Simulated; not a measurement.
# N2POGeCH5, r2SCAN: a self-consistent calculation at fixed positions

Program: an electronic-structure code (development build), plane waves with its own PAW datasets. The system is an isolated atom, molecule or cluster in a periodic box.

## Input

Lengths are in Å, energies in eV and positions fractional. Keys for the starting density, mixing and convergence are left out.

```yaml
crystal:
  lattice:
    - [12.962927, 0.0, 0.0]
    - [0.0, 12.74384, 0.0]
    - [0.0, 0.0, 14.305715]
  atoms:
    - { symbol: "N", position: [0.633641624, 0.557142622, 0.524092353] }
    - { symbol: P, position: [0.622004641, 0.470437998, 0.432216864] }
    - { symbol: "N", position: [0.495219849, 0.494898161, 0.398031541] }
    - { symbol: O, position: [0.430794499, 0.428071549, 0.448832442] }
    - { symbol: Ge, position: [0.446192365, 0.465277912, 0.573056043] }
    - { symbol: C, position: [0.558448082, 0.529876199, 0.596705921] }
    - { symbol: H, position: [0.62020102, 0.627343327, 0.502914099] }
    - { symbol: H, position: [0.605911188, 0.372656673, 0.47318976] }
    - { symbol: H, position: [0.48818088, 0.472927088, 0.331970616] }
    - { symbol: H, position: [0.366358376, 0.444464646, 0.642297339] }
    - { symbol: H, position: [0.567859526, 0.554266136, 0.668029384] }
kpoints:
  mp_grid: { grid: [1, 1, 1], shift: [0.0, 0.0, 0.0] }
magnetization:
  spin_polarized: false
scf:
  occupations: { method: gaussian, width: 0.0518 }
  lower_state_search: "off"
hamiltonian:
  pseudopotentials: { kind: paw }
  xc: r2scan
basis:
  ecutwfc: 500
```

## Result

- Free energy: -6725.9793 eV per cell, -611.4527 eV per atom (its zero depends on the PAW datasets)
- Energy extrapolated to zero smearing: -6725.9793 eV per cell
- Valence electrons: 44
- k-points at the start of the run: 1
- Spin: not polarised

Electrons near each atom are the smooth valence density's integral over a sphere (radii in Å: N 1.02, P 1.39, O 0.95, Ge 1.40, C 1.06, H 0.66). The spheres may overlap, only waves up to 11 Å⁻¹ are summed, and the values aren't ionic charges.

| Atom | Electrons |
|---|---|
| N 1 | 5.48 |
| P 2 | 5.74 |
| N 3 | 5.52 |
| O 4 | 5.85 |
| Ge 5 | 13.95 |
| C 6 | 4.47 |
| H 7 | 1.07 |
| H 8 | 0.78 |
| H 9 | 1.02 |
| H 10 | 0.71 |
| H 11 | 0.89 |

Long-wave Fourier components of the smooth valence density, as its integral over the cell times exp(-iG·r), in electrons:

| h k l | d, Å | Re | Im |
|---|---|---|---|
| 0 0 1 | 14.306 | -37.8 | 2.80 |
| 1 0 0 | 12.963 | -37.3 | 2.11 |
| 0 1 0 | 12.744 | -40.7 | -4.25 |
| 1 0 1 | 9.606 | 33.1 | -4.57 |
| 1 0 -1 | 9.606 | 30.6 | 0.46 |
| 0 1 1 | 9.516 | 33.9 | 1.01 |
| 0 1 -1 | 9.516 | 35.8 | 6.46 |
| 1 1 0 | 9.088 | 31.2 | 2.39 |
| 1 -1 0 | 9.088 | 37.9 | -5.76 |
| 1 1 1 | 7.671 | -27.0 | -0.53 |
| 1 1 -1 | 7.671 | -25.9 | -3.50 |
| 1 -1 1 | 7.671 | -34.4 | 8.69 |
| 1 -1 -1 | 7.671 | -30.6 | 1.87 |
| 0 0 2 | 7.153 | 22.8 | -4.57 |

This state isn't known to be the ground state.
